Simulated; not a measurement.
# ZnF2I4, PBE: a self-consistent calculation at fixed positions

Program: an electronic-structure code (development build), plane waves with its own PAW datasets. The cell is a known structure type with other elements put in, at an estimated volume. It was generated, and needn't be a real material.

## Input

Lengths are in Å, energies in eV and positions fractional. Keys for the starting density, mixing and convergence are left out.

```yaml
crystal:
  lattice:
    - [0.0, 6.13613, 0.0]
    - [6.13613, 0.0, 0.0]
    - [3.068065, 3.068065, -6.135644]
  atoms:
    - { symbol: Zn, position: [0.0, 0.0, 0.0] }
    - { symbol: F, position: [0.5, 0.5, 0.0] }
    - { symbol: I, position: [0.37, 0.39, 0.74] }
    - { symbol: I, position: [0.61, 0.11, 0.26] }
    - { symbol: I, position: [0.89, 0.87, 0.74] }
    - { symbol: I, position: [0.13, 0.63, 0.26] }
    - { symbol: F, position: [0.75, 0.25, 0.5] }
kpoints:
  mp_grid: { grid: [4, 4, 3], shift: [0.5, 0.5, 0.5] }
magnetization:
  spin_polarized: false
scf:
  occupations: { method: fermi_dirac }
  lower_state_search: "off"
hamiltonian:
  pseudopotentials: { kind: paw }
  xc: pbe
basis:
  ecutwfc: 420
```

## Result

- Free energy: -34983.1104 eV per cell, -4997.5872 eV per atom (its zero depends on the PAW datasets)
- Energy extrapolated to zero smearing: -34982.8992 eV per cell
- Valence electrons: 94
- k-points at the start of the run: 24
- Spin: not polarised

Electrons near each atom are the smooth valence density's integral over a sphere (radii in Å: Zn 1.40, F 0.96, I 1.40). The spheres may overlap, only waves up to 11 Å⁻¹ are summed, and the values aren't ionic charges.

| Atom | Electrons |
|---|---|
| Zn 1 | 11.09 |
| F 2 | 6.53 |
| I 3 | 14.91 |
| I 4 | 14.91 |
| I 5 | 14.91 |
| I 6 | 14.91 |
| F 7 | 6.53 |

Long-wave Fourier components of the smooth valence density, as its integral over the cell times exp(-iG·r), in electrons:

| h k l | d, Å | Re | Im |
|---|---|---|---|
| 0 0 1 | 6.136 | 7.07 | 0.00 |
| 0 1 0 | 5.488 | 3.94 | -3.92 |
| 0 1 1 | 5.488 | 3.94 | 3.92 |
| 1 0 0 | 5.488 | 3.94 | 3.92 |
| 1 0 1 | 5.488 | 3.94 | -3.92 |
| 1 1 1 | 4.339 | 9.51 | 0.00 |
| 1 -1 0 | 4.339 | 9.51 | 0.00 |
| 1 1 0 | 3.543 | 20.9 | 45.4 |
| 1 1 2 | 3.543 | 20.9 | -45.4 |
| 1 -1 1 | 3.543 | 20.9 | 45.4 |
| 1 -1 -1 | 3.543 | 20.9 | -45.4 |
| 0 1 2 | 3.404 | 3.10 | -7.48 |
| 0 1 -1 | 3.404 | 3.10 | 7.48 |
| 1 0 2 | 3.404 | 3.10 | 7.48 |

This state isn't known to be the ground state.
